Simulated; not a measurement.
# Ho2B4, PBE +U: a self-consistent calculation at fixed positions

Program: an electronic-structure code (development build), plane waves with its own PAW datasets. The cell is a known structure type with other elements put in, at an estimated volume. It was generated, and needn't be a real material.

## Input

Lengths are in Å, energies in eV and positions fractional. Keys for the starting density, mixing and convergence are left out.

```yaml
crystal:
  lattice:
    - [2.6262807, 2.6262807, 5.2525614]
    - [-2.6262807, 2.6262807, 0.0]
    - [2.6262807, 2.6262807, 0.0]
  atoms:
    - { symbol: Ho, position: [0.0, 0.0, 0.0], spin: 4.0 }
    - { symbol: Ho, position: [0.5, 0.5, 0.0], spin: -4.0 }
    - { symbol: B, position: [0.25, 0.0, 0.25], spin: 0.0 }
    - { symbol: B, position: [0.75, 0.5, 0.25], spin: 0.0 }
    - { symbol: B, position: [0.25, 0.5, 0.75], spin: 0.0 }
    - { symbol: B, position: [0.75, 0.0, 0.75], spin: 0.0 }
kpoints:
  mp_grid: { grid: [4, 5, 6], shift: [0.0, 0.0, 0.5] }
magnetization:
  spin_polarized: true
scf:
  occupations: { method: cold, width: 0.1444 }
hamiltonian:
  pseudopotentials: { kind: paw }
  xc: pbe
  hubbard:
    projectors: all-electron-ortho-atomic
    sites: [{ species: Ho, l: f, u: 5.52, j: 0.52 }]
basis:
  ecutwfc: 420
```

## Result

- Free energy: -23253.6785 eV per cell, -3875.6131 eV per atom (its zero depends on the PAW datasets)
- Energy extrapolated to zero smearing: -23253.6780 eV per cell
- Valence electrons: 54
- k-points at the start of the run: 36
- Spin: collinear
- Total spin moment of the cell: about 0.0 μB

Electrons near each atom are the smooth valence density's integral over a sphere (radii in Å: Ho 1.40, B 1.15). The spheres may overlap, only waves up to 11 Å⁻¹ are summed, and the values aren't ionic charges. The spin moments are the program's own, from other spheres that don't overlap.

| Atom | Electrons | Spin moment, μB |
|---|---|---|
| Ho 1 | 19.75 | 3.96 |
| Ho 2 | 19.75 | -3.96 |
| B 3 | 2.78 | 0.01 |
| B 4 | 2.78 | -0.01 |
| B 5 | 2.78 | -0.01 |
| B 6 | 2.78 | 0.01 |

Long-wave Fourier components of the smooth valence density, as the integral over the cell of the density times exp(-iG·r), in electrons:

| h k l | d, Å | Re | Im |
|---|---|---|---|
| 0 0 1 | 3.033 | 27.1 | 0.00 |
| 1 1 0 | 3.033 | 27.1 | 0.00 |
| 1 -1 0 | 3.033 | 27.1 | 0.00 |
| 2 0 1 | 3.033 | 27.1 | 0.00 |
| 1 1 1 | 2.626 | 20.1 | 0.00 |
| 1 -1 1 | 2.626 | 20.1 | 0.00 |
| 2 0 0 | 2.626 | 20.1 | 0.00 |
| 0 2 0 | 1.857 | 17.9 | 0.00 |
| 1 1 -1 | 1.857 | 17.9 | 0.00 |
| 1 -1 -1 | 1.857 | 17.9 | 0.00 |
| 2 0 2 | 1.857 | 17.9 | 0.00 |
| 3 1 1 | 1.857 | 18.0 | 0.00 |
| 3 -1 1 | 1.857 | 18.0 | 0.00 |
| 0 2 1 | 1.584 | 12.9 | 0.00 |

This state isn't known to be the ground state. An open f shell has many self-consistent states, and a run often ends in a higher one.
